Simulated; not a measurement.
# Cu8Se4, r2SCAN +U: a self-consistent calculation at fixed positions

Program: an electronic-structure code (development build), plane waves with its own PAW datasets. The cell is a known structure type with other elements put in, at an estimated volume. It was generated, and needn't be a real material.

## Input

Lengths are in Å, energies in eV and positions fractional. Keys for the starting density, mixing and convergence are left out.

```yaml
crystal:
  lattice:
    - [3.961879, 0.0, 0.0]
    - [0.0, 6.460132, 0.0]
    - [0.0, 0.0, 7.103404]
  atoms:
    - { symbol: Cu, position: [0.8537, 0.11503, 0.451] }
    - { symbol: Cu, position: [0.6463, 0.88497, 0.951] }
    - { symbol: Cu, position: [0.3537, 0.38497, 0.549] }
    - { symbol: Cu, position: [0.1463, 0.61503, 0.049] }
    - { symbol: Cu, position: [0.4745, 0.77441, 0.36152] }
    - { symbol: Cu, position: [0.0255, 0.22559, 0.86152] }
    - { symbol: Cu, position: [0.9745, 0.72559, 0.63848] }
    - { symbol: Cu, position: [0.5255, 0.27441, 0.13848] }
    - { symbol: Se, position: [0.1124, 0.99787, 0.15274] }
    - { symbol: Se, position: [0.3876, 0.00213, 0.65274] }
    - { symbol: Se, position: [0.6124, 0.50213, 0.84726] }
    - { symbol: Se, position: [0.8876, 0.49787, 0.34726] }
kpoints:
  mp_grid: { grid: [5, 3, 3], shift: [0.5, 0.0, 0.0] }
magnetization:
  spin_polarized: false
scf:
  occupations: { method: gaussian, width: 0.0676 }
  lower_state_search: "off"
hamiltonian:
  pseudopotentials: { kind: paw }
  xc: r2scan
  hubbard: { projectors: atomic, sites: [{ species: Cu, l: d, u_eff: 4.98 }] }
basis:
  ecutwfc: 500
```

## Result

- Free energy: -74960.9235 eV per cell, -6246.7436 eV per atom (its zero depends on the PAW datasets)
- Energy extrapolated to zero smearing: -74960.9235 eV per cell
- Valence electrons: 216
- k-points at the start of the run: 12
- Spin: not polarised

Electrons near each atom are the smooth valence density's integral over a sphere (radii in Å: Cu 1.40, Se 1.40). The spheres may overlap, only waves up to 11 Å⁻¹ are summed, and the values aren't ionic charges.

| Atom | Electrons |
|---|---|
| Cu 1 | 18.57 |
| Cu 2 | 18.57 |
| Cu 3 | 18.57 |
| Cu 4 | 18.57 |
| Cu 5 | 18.50 |
| Cu 6 | 18.50 |
| Cu 7 | 18.50 |
| Cu 8 | 18.50 |
| Se 9 | 15.28 |
| Se 10 | 15.28 |
| Se 11 | 15.28 |
| Se 12 | 15.28 |

Eigenvalues of the Hubbard occupation matrices (for one spin):

- Cu 1 3d: 0.99 0.99 0.99 0.99 0.99
- Cu 2 3d: 0.99 0.99 0.99 0.99 0.99
- Cu 3 3d: 0.99 0.99 0.99 0.99 0.99
- Cu 4 3d: 0.99 0.99 0.99 0.99 0.99
- Cu 5 3d: 0.99 0.99 0.99 0.99 1.00
- Cu 6 3d: 0.99 0.99 0.99 0.99 1.00
- Cu 7 3d: 0.99 0.99 0.99 0.99 1.00
- Cu 8 3d: 0.99 0.99 0.99 0.99 1.00

Long-wave Fourier components of the smooth valence density, as the integral over the cell of the density times exp(-iG·r), in electrons:

| h k l | d, Å | Re | Im |
|---|---|---|---|
| 0 1 1 | 4.779 | 0.00 | -0.06 |
| 0 1 -1 | 4.779 | 0.00 | -0.06 |
| 0 0 2 | 3.552 | 24.1 | 0.00 |
| 1 0 1 | 3.460 | 0.00 | 5.81 |
| 1 0 -1 | 3.460 | 0.00 | -5.81 |
| 1 1 0 | 3.377 | 0.00 | 4.78 |
| 1 -1 0 | 3.377 | 0.00 | 4.78 |
| 0 2 0 | 3.230 | -4.39 | 0.00 |
| 0 1 2 | 3.112 | 0.00 | -7.15 |
| 0 1 -2 | 3.112 | 0.00 | 7.15 |
| 1 1 1 | 3.050 | -0.58 | -16.8 |
| 1 1 -1 | 3.050 | -0.58 | 16.8 |
| 1 -1 1 | 3.050 | -0.58 | 16.8 |
| 1 -1 -1 | 3.050 | -0.58 | -16.8 |

This state isn't known to be the ground state.
